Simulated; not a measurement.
# H2Se2MgC2, r2SCAN: a self-consistent calculation at fixed positions

Program: an electronic-structure code (development build), plane waves with its own PAW datasets. The cell is a known structure type with other elements put in, at an estimated volume. It was generated, and needn't be a real material.

## Input

Lengths are in Å, energies in eV and positions fractional. Keys for the starting density, mixing and convergence are left out.

```yaml
crystal:
  lattice:
    - [3.248457, 0.0, 0.0]
    - [-1.624229, 2.813252, 0.0]
    - [0.0, 0.0, 34.529428]
  atoms:
    - { symbol: H, position: [0.66667, 0.33333, 0.38533] }
    - { symbol: Se, position: [0.66667, 0.33333, 0.41826] }
    - { symbol: Mg, position: [0.0, 0.0, 0.45852] }
    - { symbol: Se, position: [0.33333, 0.66667, 0.49822] }
    - { symbol: H, position: [0.33333, 0.66667, 0.53125] }
    - { symbol: C, position: [0.33333, 0.66667, 0.61751] }
    - { symbol: C, position: [0.66667, 0.33333, 0.6175] }
kpoints:
  mp_grid: { grid: [6, 6, 1], shift: [0.0, 0.0, 0.0] }
magnetization:
  spin_polarized: false
scf:
  occupations: { method: fermi_dirac }
  lower_state_search: "off"
hamiltonian:
  pseudopotentials: { kind: paw }
  xc: r2scan
basis:
  ecutwfc: 500
```

## Result

- Free energy: -13406.1108 eV per cell, -1915.1587 eV per atom (its zero depends on the PAW datasets)
- Energy extrapolated to zero smearing: -13406.0983 eV per cell
- Valence electrons: 52
- k-points at the start of the run: 7
- Spin: not polarised

Electrons near each atom are the smooth valence density's integral over a sphere (radii in Å: H 0.66, Se 1.40, Mg 1.40, C 1.06). The spheres may overlap, only waves up to 11 Å⁻¹ are summed, and the values aren't ionic charges.

| Atom | Electrons |
|---|---|
| H 1 | 1.16 |
| Se 2 | 15.95 |
| Mg 3 | 10.10 |
| Se 4 | 15.94 |
| H 5 | 1.13 |
| C 6 | 3.26 |
| C 7 | 3.26 |

Long-wave Fourier components of the smooth valence density, as its integral over the cell times exp(-iG·r), in electrons:

| h k l | d, Å | Re | Im |
|---|---|---|---|
| 0 0 1 | 34.529 | -47.1 | -5.65 |
| 0 0 2 | 17.265 | 34.3 | 11.5 |
| 0 0 3 | 11.510 | -18.5 | -17.0 |
| 0 0 4 | 8.632 | 5.36 | 20.5 |
| 0 0 5 | 6.906 | 1.60 | -20.3 |
| 0 0 6 | 5.755 | -1.88 | 15.5 |
| 0 0 7 | 4.933 | -2.32 | -7.36 |
| 0 0 8 | 4.316 | 7.67 | -1.55 |
| 0 0 9 | 3.837 | -11.5 | 8.07 |
| 0 0 10 | 3.453 | 12.8 | -10.1 |
| 0 0 11 | 3.139 | -12.1 | 7.45 |
| 0 0 12 | 2.877 | 10.3 | -1.82 |
| 0 1 0 | 2.813 | -6.17 | -0.01 |
| 1 0 0 | 2.813 | -6.17 | 0.01 |

This state isn't known to be the ground state.
